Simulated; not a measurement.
# Mg2Ni4, r2SCAN: a self-consistent calculation at fixed positions

Program: an electronic-structure code (development build), plane waves with its own PAW datasets. The cell is a known structure type with other elements put in, at an estimated volume. It was generated, and needn't be a real material.

## Input

Lengths are in Å, energies in eV and positions fractional. Keys for the starting density, mixing and convergence are left out.

```yaml
crystal:
  lattice:
    - [4.994168, 0.0, 0.0]
    - [0.0, 4.994168, 0.0]
    - [0.0, 0.0, 3.306783]
  atoms:
    - { symbol: Mg, position: [0.0, 0.0, 0.0] }
    - { symbol: Mg, position: [0.5, 0.5, 0.5] }
    - { symbol: Ni, position: [0.3051, 0.3051, 0.0] }
    - { symbol: Ni, position: [0.1949, 0.8051, 0.5] }
    - { symbol: Ni, position: [0.6949, 0.6949, 0.0] }
    - { symbol: Ni, position: [0.8051, 0.1949, 0.5] }
kpoints:
  mp_grid: { grid: [4, 4, 5], shift: [0.5, 0.5, 0.0] }
magnetization:
  spin_polarized: false
scf:
  occupations: { method: cold, width: 0.2188 }
  lower_state_search: "off"
hamiltonian:
  pseudopotentials: { kind: paw }
  xc: r2scan
basis:
  ecutwfc: 500
```

## Result

- Free energy: -27224.5286 eV per cell, -4537.4214 eV per atom (its zero depends on the PAW datasets)
- Energy extrapolated to zero smearing: -27224.5611 eV per cell
- Valence electrons: 92
- k-points at the start of the run: 9
- Spin: not polarised

Electrons near each atom are the smooth valence density's integral over a sphere (radii in Å: Mg 1.40, Ni 1.38). The spheres may overlap, only waves up to 11 Å⁻¹ are summed, and the values aren't ionic charges.

| Atom | Electrons |
|---|---|
| Mg 1 | 10.39 |
| Mg 2 | 10.39 |
| Ni 3 | 17.66 |
| Ni 4 | 17.66 |
| Ni 5 | 17.66 |
| Ni 6 | 17.66 |

Long-wave Fourier components of the smooth valence density, as the integral over the cell of the density times exp(-iG·r), in electrons:

| h k l | d, Å | Re | Im |
|---|---|---|---|
| 1 1 0 | 3.531 | 22.1 | 0.00 |
| 1 -1 0 | 3.531 | 22.1 | 0.00 |
| 0 1 1 | 2.757 | -4.17 | 0.00 |
| 0 1 -1 | 2.757 | -4.17 | 0.00 |
| 1 0 1 | 2.757 | -4.17 | 0.00 |
| 1 0 -1 | 2.757 | -4.17 | 0.00 |
| 0 2 0 | 2.497 | -24.9 | 0.00 |
| 2 0 0 | 2.497 | -24.9 | 0.00 |
| 1 1 1 | 2.414 | -42.7 | 0.00 |
| 1 1 -1 | 2.414 | -42.7 | 0.00 |
| 1 -1 1 | 2.414 | 42.7 | 0.00 |
| 1 -1 -1 | 2.414 | 42.7 | 0.00 |
| 1 2 0 | 2.233 | 27.6 | 0.00 |
| 1 -2 0 | 2.233 | -27.6 | 0.00 |

This state isn't known to be the ground state. Spin polarisation was switched off, and a magnetic state may lie much lower.
